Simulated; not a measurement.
# Rb4S4Mn2, PBEsol: a self-consistent calculation at fixed positions

Program: an electronic-structure code (development build), plane waves with its own PAW datasets. The cell is a known structure type with other elements put in, at an estimated volume. It was generated, and needn't be a real material.

## Input

Lengths are in Å, energies in eV and positions fractional. Keys for the starting density, mixing and convergence are left out.

```yaml
crystal:
  lattice:
    - [0.0, 0.0, 6.50992327]
    - [7.28034041, 0.0, 0.0]
    - [3.64017071, 6.78867936, -3.25496163]
  atoms:
    - { symbol: Rb, position: [0.14753, 0.19177, 0.29506] }
    - { symbol: Rb, position: [0.85247, 0.80823, 0.70494] }
    - { symbol: Rb, position: [0.35247, 0.48683, 0.70494] }
    - { symbol: Rb, position: [0.64753, 0.51317, 0.29506] }
    - { symbol: S, position: [0.89752, 0.29268, 0.79504] }
    - { symbol: S, position: [0.10248, 0.70732, 0.20496] }
    - { symbol: S, position: [0.60248, 0.08772, 0.20496] }
    - { symbol: S, position: [0.39752, 0.91228, 0.79504] }
    - { symbol: Mn, position: [0.25, 0.0, 0.0] }
    - { symbol: Mn, position: [0.75, 0.0, 0.0] }
kpoints:
  mp_grid: { grid: [3, 3, 3], shift: [0.0, 0.0, 0.0] }
magnetization:
  spin_polarized: false
scf:
  occupations: { method: fermi_dirac }
  lower_state_search: "off"
hamiltonian:
  pseudopotentials: { kind: paw }
  xc: pbesol
basis:
  ecutwfc: 420
```

## Result

- Free energy: -24149.0669 eV per cell, -2414.9067 eV per atom (its zero depends on the PAW datasets)
- Energy extrapolated to zero smearing: -24148.8174 eV per cell
- Valence electrons: 90
- k-points at the start of the run: 8
- Spin: not polarised

Electrons near each atom are the smooth valence density's integral over a sphere (radii in Å: Rb 1.40, S 1.32, Mn 1.40). The spheres may overlap, only waves up to 11 Å⁻¹ are summed, and the values aren't ionic charges.

| Atom | Electrons |
|---|---|
| Rb 1 | 7.45 |
| Rb 2 | 7.45 |
| Rb 3 | 7.45 |
| Rb 4 | 7.45 |
| S 5 | 5.18 |
| S 6 | 5.18 |
| S 7 | 5.18 |
| S 8 | 5.18 |
| Mn 9 | 14.07 |
| Mn 10 | 14.07 |

Long-wave Fourier components of the smooth valence density, as its integral over the cell times exp(-iG·r), in electrons:

| h k l | d, Å | Re | Im |
|---|---|---|---|
| 0 0 1 | 6.789 | 25.2 | 0.00 |
| 0 1 1 | 6.416 | 24.1 | 0.00 |
| 0 1 0 | 6.416 | 24.1 | 0.00 |
| 1 1 1 | 3.948 | -4.22 | 0.00 |
| 1 1 -1 | 3.948 | 4.22 | 0.00 |
| 1 -1 -2 | 3.948 | -4.22 | 0.00 |
| 1 -1 0 | 3.948 | 4.22 | 0.00 |
| 0 1 2 | 3.844 | 32.1 | 0.00 |
| 0 1 -1 | 3.844 | 32.1 | 0.00 |
| 0 2 1 | 3.640 | 3.58 | 0.00 |
| 0 0 2 | 3.394 | -4.98 | 0.00 |
| 2 0 -1 | 3.255 | 8.75 | 0.00 |
| 0 2 2 | 3.208 | 21.1 | 0.00 |
| 0 2 0 | 3.208 | 21.1 | 0.00 |

This state isn't known to be the ground state.
